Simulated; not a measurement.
# RbLuO2, PBE0 with spin-orbit coupling: a self-consistent calculation at fixed positions

Program: an electronic-structure code (development build), plane waves with its own PAW datasets. The cell is strained, with displaced atoms. It was generated, and needn't be a real material.

## Input

Lengths are in Å, energies in eV and positions fractional. Keys for the starting density, mixing and convergence are left out.

```yaml
crystal:
  lattice:
    - [3.361949, -0.144265, 0.004314]
    - [-1.805911, 3.111178, -0.030973]
    - [0.091391, -2.088496, 6.348388]
  atoms:
    - { symbol: Rb, position: [0.005477, 0.005823, 0.996496] }
    - { symbol: Lu, position: [0.488696, 0.989613, 0.502138] }
    - { symbol: O, position: [0.224022, 0.441862, 0.668056] }
    - { symbol: O, position: [0.76029, 0.54247, 0.331661] }
kpoints:
  mp_grid: { grid: [4, 4, 2], shift: [0, 0, 0] }
magnetization:
  noncollinear: true
  spin_orbit: true
scf:
  occupations: { method: fermi_dirac }
hamiltonian:
  pseudopotentials: { kind: paw_fr }
  xc: pbe0
basis:
  ecutwfc: 420
```

## Result

The hybrid ran on the mesh above. Its free energy and density were then corrected to a 6×6×3 mesh, by adding the change that a PBE run showed between the two meshes.

- Free energy: -19140.4523 eV per cell, -4785.1131 eV per atom (its zero depends on the PAW datasets)
- Valence electrons: 46
- k-points at the start of the run: 20
- Spin: spinor wavefunctions, with every site's spin moment under 0.01 μB

Electrons near each atom are the smooth valence density's integral over a sphere (radii in Å: Rb 1.40, Lu 1.40, O 0.95). The spheres may overlap, only waves up to 11 Å⁻¹ are summed, and the values aren't ionic charges.

| Atom | Electrons |
|---|---|
| Rb 1 | 7.54 |
| Lu 2 | 23.11 |
| O 3 | 5.74 |
| O 4 | 5.73 |

Long-wave Fourier components of the smooth valence density, as its integral over the cell times exp(-iG·r), in electrons:

| h k l | d, Å | Re | Im |
|---|---|---|---|
| 0 0 1 | 6.328 | -20.9 | 0.45 |
| 0 0 2 | 3.164 | 17.2 | -0.29 |
| 0 1 -1 | 3.002 | -11.1 | -1.51 |
| 1 -1 0 | 3.001 | -11.1 | -0.09 |
| 1 -1 1 | 2.908 | 12.3 | -0.04 |
| 0 1 0 | 2.871 | 12.1 | 0.53 |
| 1 0 0 | 2.801 | -11.6 | -1.25 |
| 1 0 -1 | 2.722 | 11.9 | 0.78 |
| 0 1 -2 | 2.577 | 25.2 | 1.47 |
| 1 -1 -1 | 2.550 | 25.0 | 0.23 |
| 1 0 1 | 2.426 | 24.2 | 1.14 |
| 1 -1 2 | 2.388 | -6.37 | 0.46 |
| 0 1 1 | 2.347 | -6.35 | -0.52 |
| 1 0 -2 | 2.280 | -5.96 | -1.33 |

This state isn't known to be the ground state.
